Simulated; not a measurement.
# SnNiCu2, a composed functional: a self-consistent calculation at fixed positions

Program: an electronic-structure code (development build), plane waves with its own PAW datasets. The cell matches entry 1525227 of the Crystallography Open Database, at 1.011 times its volume per atom.

## Input

Lengths are in Å, energies in eV and positions fractional. Keys for the starting density, mixing and convergence are left out.

```yaml
crystal:
  lattice:
    - [0.0, 2.99329193, 2.99329193]
    - [2.99329193, 0.0, 2.99329193]
    - [2.99329193, 2.99329193, 0.0]
  atoms:
    - { symbol: Sn, position: [0.0, 0.0, 0.0] }
    - { symbol: Ni, position: [0.5, 0.5, 0.5], spin: 2.0 }
    - { symbol: Cu, position: [0.25, 0.25, 0.25], spin: 1.0 }
    - { symbol: Cu, position: [0.75, 0.75, 0.75], spin: 1.0 }
kpoints:
  mp_grid: { grid: [5, 5, 5], shift: [0, 0, 0] }
magnetization:
  spin_polarized: true
scf:
  occupations: { method: fermi_dirac, width: 0.1469 }
hamiltonian:
  pseudopotentials: { kind: paw }
  xc:
    exchange: pbe
    correlation: pbe
    exx: { coeff: 0.373, omega: 0.271 }
basis:
  ecutwfc: 420
```

## Result

- Free energy: -25114.7121 eV per cell, -6278.6780 eV per atom (its zero depends on the PAW datasets)
- Energy extrapolated to zero smearing: -25114.6582 eV per cell
- Valence electrons: 70
- k-points at the start of the run: 10
- Spin: collinear, with every site's spin moment under 0.01 μB

Electrons near each atom are the smooth valence density's integral over a sphere (radii in Å: Sn 1.40, Ni 1.38, Cu 1.40). The spheres may overlap, only waves up to 11 Å⁻¹ are summed, and the values aren't ionic charges.

| Atom | Electrons |
|---|---|
| Sn 1 | 12.55 |
| Ni 2 | 17.84 |
| Cu 3 | 18.90 |
| Cu 4 | 18.90 |

Long-wave Fourier components of the smooth valence density, as its integral over the cell times exp(-iG·r), in electrons:

| h k l | d, Å | Re | Im |
|---|---|---|---|
| 0 0 1 | 3.456 | -5.52 | 0.00 |
| 0 1 0 | 3.456 | -5.52 | 0.00 |
| 1 0 0 | 3.456 | -5.52 | 0.00 |
| 1 1 1 | 3.456 | -5.52 | 0.00 |
| 0 1 1 | 2.993 | -7.40 | 0.00 |
| 1 0 1 | 2.993 | -7.40 | 0.00 |
| 1 1 0 | 2.993 | -7.40 | 0.00 |
| 0 1 -1 | 2.117 | 40.6 | 0.00 |
| 1 0 -1 | 2.117 | 40.6 | 0.00 |
| 1 1 2 | 2.117 | 40.6 | 0.00 |
| 1 2 1 | 2.117 | 40.6 | 0.00 |
| 1 -1 0 | 2.117 | 40.6 | 0.00 |
| 2 1 1 | 2.117 | 40.6 | 0.00 |
| 0 1 2 | 1.805 | -5.16 | 0.00 |

This state isn't known to be the ground state.
